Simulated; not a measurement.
# FeAs, PBE +U with spin-orbit coupling: a self-consistent calculation at fixed positions

Program: an electronic-structure code (development build), plane waves with its own PAW datasets. The cell is a known structure type with other elements put in, at an estimated volume, with no exact symmetry. It was generated, and needn't be a real material.

## Input

Lengths are in Å, energies in eV and positions fractional. Keys for the starting density, mixing and convergence are left out.

```yaml
crystal:
  lattice:
    - [0.0, 2.62582441, 2.62582441]
    - [2.62582441, 0.0, 2.62582441]
    - [2.62582441, 2.62582441, 0.0]
  atoms:
    - { symbol: Fe, position: [0.016460125, 0.992065576, 0.997179165] }
    - { symbol: As, position: [0.478670008, 0.499472357, 0.525461791] }
kpoints:
  mp_grid: { grid: [6, 6, 6], shift: [0.0, 0.0, 0.0] }
magnetization:
  noncollinear: true
  spin_orbit: true
scf:
  occupations: { method: fermi_dirac }
hamiltonian:
  pseudopotentials: { kind: paw_fr }
  xc: pbe
  hubbard:
    projectors: all-electron-ortho-atomic
    sites: [{ species: Fe, l: d, u_eff: 4.2 }]
basis:
  ecutwfc: 420
```

## Result

- Free energy: -9332.3674 eV per cell, -4666.1837 eV per atom (its zero depends on the PAW datasets)
- Energy extrapolated to zero smearing: -9332.3375 eV per cell
- Valence electrons: 31
- k-points at the start of the run: 112
- Spin: spinor wavefunctions, with every site's spin moment under 0.01 μB

Electrons near each atom are the smooth valence density's integral over a sphere (radii in Å: Fe 1.40, As 1.40). The spheres may overlap, only waves up to 11 Å⁻¹ are summed, and the values aren't ionic charges.

| Atom | Electrons |
|---|---|
| Fe 1 | 15.43 |
| As 2 | 14.04 |

Eigenvalues of the Hubbard occupation matrices (spin and orbital together):

- Fe 1 3d: 0.06 0.06 0.70 0.70 0.71 0.71 0.97 0.97 0.97 0.97

Long-wave Fourier components of the smooth valence density, as its integral over the cell times exp(-iG·r), in electrons:

| h k l | d, Å | Re | Im |
|---|---|---|---|
| 0 0 1 | 3.032 | 1.54 | 1.83 |
| 0 1 0 | 3.032 | 1.39 | 0.55 |
| 1 0 0 | 3.032 | 1.44 | -2.56 |
| 1 1 1 | 3.032 | 1.40 | -0.18 |
| 0 1 1 | 2.626 | 19.5 | -0.69 |
| 1 0 1 | 2.626 | 19.6 | -1.14 |
| 1 1 0 | 2.626 | 19.5 | 0.66 |
| 1 -1 0 | 1.857 | 14.3 | -0.34 |
| 0 1 -1 | 1.857 | 14.3 | 1.32 |
| 1 0 -1 | 1.857 | 14.1 | 0.96 |
| 1 1 2 | 1.857 | 14.3 | -1.34 |
| 1 2 1 | 1.857 | 14.4 | -0.02 |
| 2 1 1 | 1.857 | 14.3 | -0.36 |
| 0 2 1 | 1.583 | 1.04 | 1.57 |

A later search on this cell and these settings reached a state 1068 meV per atom lower, so the state above isn't the ground state.
